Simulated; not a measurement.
# Cr2Tl2S4, PBE: a self-consistent calculation at fixed positions

Program: an electronic-structure code (development build), plane waves with its own PAW datasets. The cell is a known structure type with other elements put in, at an estimated volume. It was generated, and needn't be a real material.

## Input

Lengths are in Å, energies in eV and positions fractional. Keys for the starting density, mixing and convergence are left out.

```yaml
crystal:
  lattice:
    - [1.756165, 3.041765, 6.562133]
    - [-1.756165, 3.041765, 0.0]
    - [1.756165, 3.041765, -6.562133]
  atoms:
    - { symbol: Cr, position: [0.0, 0.0, 0.0], spin: 3.0 }
    - { symbol: Cr, position: [0.5, 0.0, 0.5], spin: -3.0 }
    - { symbol: Tl, position: [0.25, 0.0, 0.75] }
    - { symbol: Tl, position: [0.75, 0.0, 0.25] }
    - { symbol: S, position: [0.28915, 0.3334, 0.04415] }
    - { symbol: S, position: [0.78915, 0.3334, 0.54415] }
    - { symbol: S, position: [0.21085, 0.6666, 0.45585] }
    - { symbol: S, position: [0.71085, 0.6666, 0.95585] }
kpoints:
  mp_grid: { grid: [3, 6, 3], shift: [0.5, 0.5, 0.5] }
magnetization:
  spin_polarized: true
scf:
  occupations: { method: fermi_dirac }
hamiltonian:
  pseudopotentials: { kind: paw }
  xc: pbe
basis:
  ecutwfc: 420
```

## Result

- Free energy: -33251.5171 eV per cell, -4156.4396 eV per atom (its zero depends on the PAW datasets)
- Energy extrapolated to zero smearing: -33251.4521 eV per cell
- Valence electrons: 78
- k-points at the start of the run: 27
- Spin: collinear
- Total spin moment of the cell: about 0.0 μB

Electrons near each atom are the smooth valence density's integral over a sphere (radii in Å: Cr 1.40, Tl 1.40, S 1.32). The spheres may overlap, only waves up to 11 Å⁻¹ are summed, and the values aren't ionic charges. The spin moments are the program's own, from other spheres that don't overlap.

| Atom | Electrons | Spin moment, μB |
|---|---|---|
| Cr 1 | 13.03 | 3.28 |
| Cr 2 | 13.03 | -3.28 |
| Tl 3 | 11.51 | 0.00 |
| Tl 4 | 11.51 | 0.00 |
| S 5 | 5.46 | 0.00 |
| S 6 | 5.46 | 0.00 |
| S 7 | 5.46 | 0.00 |
| S 8 | 5.46 | 0.00 |

Long-wave Fourier components of the smooth valence density, as its integral over the cell times exp(-iG·r), in electrons:

| h k l | d, Å | Re | Im |
|---|---|---|---|
| 1 0 -1 | 6.562 | 3.69 | 0.00 |
| 2 0 -2 | 3.281 | 22.6 | 0.00 |
| 1 0 1 | 3.042 | 27.6 | 0.00 |
| 0 1 0 | 3.042 | 27.6 | 0.00 |
| 1 1 1 | 3.042 | 27.6 | 0.00 |
| 0 0 2 | 2.760 | 12.7 | 0.00 |
| 1 1 -1 | 2.760 | -2.85 | 0.00 |
| 1 -1 -1 | 2.760 | 12.7 | 0.00 |
| 2 0 0 | 2.760 | -2.85 | 0.00 |
| 0 1 2 | 2.760 | -2.85 | 0.00 |
| 2 1 0 | 2.760 | 12.7 | 0.00 |
| 3 0 -1 | 2.231 | 26.6 | 0.00 |
| 1 0 -3 | 2.231 | 26.9 | 0.00 |
| 2 1 -2 | 2.231 | 26.6 | 0.00 |

This state isn't known to be the ground state.
